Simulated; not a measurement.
# SnLiPdMg, a composed functional: a self-consistent calculation at fixed positions

Program: an electronic-structure code (development build), plane waves with its own PAW datasets. The cell is a crystal's, with a point defect. It was generated, and needn't be a real material.

## Input

Lengths are in Å, energies in eV and positions fractional. Keys for the starting density, mixing and convergence are left out.

```yaml
crystal:
  lattice:
    - [0.003542, 3.233748, 3.192225]
    - [3.164905, 0.024857, 3.17091]
    - [3.154573, 3.2021, 0.03519]
  atoms:
    - { symbol: Sn, position: [0.006882, 0.973471, 0.100931] }
    - { symbol: Li, position: [0.769682, 0.789531, 0.717037] }
    - { symbol: Pd, position: [0.537472, 0.438652, 0.509521] }
    - { symbol: Mg, position: [0.221553, 0.264558, 0.249455] }
kpoints:
  mp_grid: { grid: [5, 5, 5], shift: [0.0, 0.0, 0.0] }
magnetization:
  spin_polarized: false
scf:
  occupations: { method: fermi_dirac, width: 0.013 }
  lower_state_search: "off"
hamiltonian:
  pseudopotentials: { kind: paw }
  xc: { exchange: { pbe: 0.57, slater: 0.43 }, correlation: vwn5 }
basis:
  ecutwfc: 420
```

## Result

- Free energy: -15069.3602 eV per cell, -3767.3401 eV per atom (its zero depends on the PAW datasets)
- Energy extrapolated to zero smearing: -15069.3598 eV per cell
- Valence electrons: 45
- k-points at the start of the run: 63
- Spin: not polarised

Electrons near each atom are the smooth valence density's integral over a sphere (radii in Å: Sn 1.40, Li 1.40, Pd 1.40, Mg 1.40). The spheres may overlap, only waves up to 11 Å⁻¹ are summed, and the values aren't ionic charges.

| Atom | Electrons |
|---|---|
| Sn 1 | 12.54 |
| Li 2 | 3.27 |
| Pd 3 | 17.39 |
| Mg 4 | 9.37 |

Long-wave Fourier components of the smooth valence density, as the integral over the cell of the density times exp(-iG·r), in electrons:

| h k l | d, Å | Re | Im |
|---|---|---|---|
| 1 1 1 | 3.691 | -6.10 | -0.28 |
| 1 0 0 | 3.686 | -1.83 | -2.79 |
| 0 1 0 | 3.653 | -3.18 | -9.12 |
| 0 0 1 | 3.637 | -6.09 | -10.5 |
| 1 0 1 | 3.205 | 9.35 | -10.6 |
| 1 1 0 | 3.164 | 11.5 | 2.97 |
| 0 1 1 | 3.158 | 9.98 | 0.82 |
| 2 1 1 | 2.272 | 21.4 | -3.29 |
| 1 -1 0 | 2.252 | 20.5 | -4.50 |
| 1 1 2 | 2.247 | 18.8 | -4.54 |
| 1 2 1 | 2.240 | 20.9 | 1.32 |
| 0 1 -1 | 2.232 | 19.4 | 6.72 |
| 1 0 -1 | 2.230 | 20.9 | 2.38 |
| 2 0 1 | 1.938 | -4.41 | 4.06 |

This state isn't known to be the ground state.
